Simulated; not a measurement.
# Pb2RuTeO6, a composed functional: a self-consistent calculation at fixed positions

Program: an electronic-structure code (development build), plane waves with its own PAW datasets. The cell is a known structure type with other elements put in, then strained and with its atoms displaced. It was generated, and needn't be a real material.

## Input

Lengths are in Å, energies in eV and positions fractional. Keys for the starting density, mixing and convergence are left out.

```yaml
crystal:
  lattice:
    - [-2.873156, 2.806705, 4.079488]
    - [2.774173, -2.861681, 4.048362]
    - [2.951126, 2.939651, -4.118374]
  atoms:
    - { symbol: Pb, position: [0.262465, 0.750443, 0.495598] }
    - { symbol: Pb, position: [0.740912, 0.25863, 0.503808] }
    - { symbol: Ru, position: [0.985566, 0.988717, 0.992687] }
    - { symbol: Te, position: [0.502538, 0.499963, 0.007066] }
    - { symbol: O, position: [0.257287, 0.269874, 0.51109] }
    - { symbol: O, position: [0.270044, 0.738688, 0.001348] }
    - { symbol: O, position: [0.731881, 0.728086, 0.469929] }
    - { symbol: O, position: [0.745903, 0.266708, 0.000571] }
    - { symbol: O, position: [0.273117, 0.270885, 0.021615] }
    - { symbol: O, position: [0.741103, 0.749305, 0.988054] }
kpoints:
  mp_grid: { grid: [2, 2, 3], shift: [0, 0, 0] }
magnetization:
  spin_polarized: false
scf:
  occupations: { method: fermi_dirac }
hamiltonian:
  pseudopotentials: { kind: paw }
  xc: { exchange: pbesol, correlation: pbesol, exx: { coeff: 0.085 } }
basis:
  ecutwfc: 420
```

## Result

The hybrid ran on the mesh above. Its free energy and density were then corrected to a 4×4×5 mesh, by adding the change that a PBEsol run showed between the two meshes.

- Free energy: -39633.0487 eV per cell, -3963.3049 eV per atom (its zero depends on the PAW datasets)
- Valence electrons: 96
- k-points at the start of the run: 8
- Spin: not polarised

Electrons near each atom are the smooth valence density's integral over a sphere (radii in Å: Pb 1.40, Ru 1.40, Te 1.40, O 0.95). The spheres may overlap, only waves up to 11 Å⁻¹ are summed, and the values aren't ionic charges.

| Atom | Electrons |
|---|---|
| Pb 1 | 11.72 |
| Pb 2 | 11.71 |
| Ru 3 | 15.25 |
| Te 4 | 15.23 |
| O 5 | 5.64 |
| O 6 | 5.73 |
| O 7 | 5.72 |
| O 8 | 5.73 |
| O 9 | 5.70 |
| O 10 | 5.69 |

Long-wave Fourier components of the smooth valence density, as its integral over the cell times exp(-iG·r), in electrons:

| h k l | d, Å | Re | Im |
|---|---|---|---|
| 1 0 -1 | 4.733 | 1.15 | 0.25 |
| 0 1 -1 | 4.720 | -0.04 | -0.21 |
| 1 0 0 | 4.662 | -3.68 | 1.38 |
| 0 1 0 | 4.626 | -3.12 | 0.94 |
| 0 0 1 | 4.110 | 14.5 | -0.97 |
| 1 1 -1 | 4.063 | 14.5 | 2.43 |
| 1 -1 0 | 4.001 | 14.6 | 0.53 |
| 1 1 -2 | 2.929 | 23.8 | 1.32 |
| 1 -1 1 | 2.872 | 23.5 | -0.17 |
| 2 0 -1 | 2.862 | 23.3 | 2.43 |
| 1 -1 -1 | 2.861 | 23.5 | 1.16 |
| 1 1 0 | 2.852 | 23.5 | 0.79 |
| 0 2 -1 | 2.840 | 23.2 | 1.12 |
| 0 1 -2 | 2.489 | 1.88 | -0.97 |

This state isn't known to be the ground state.
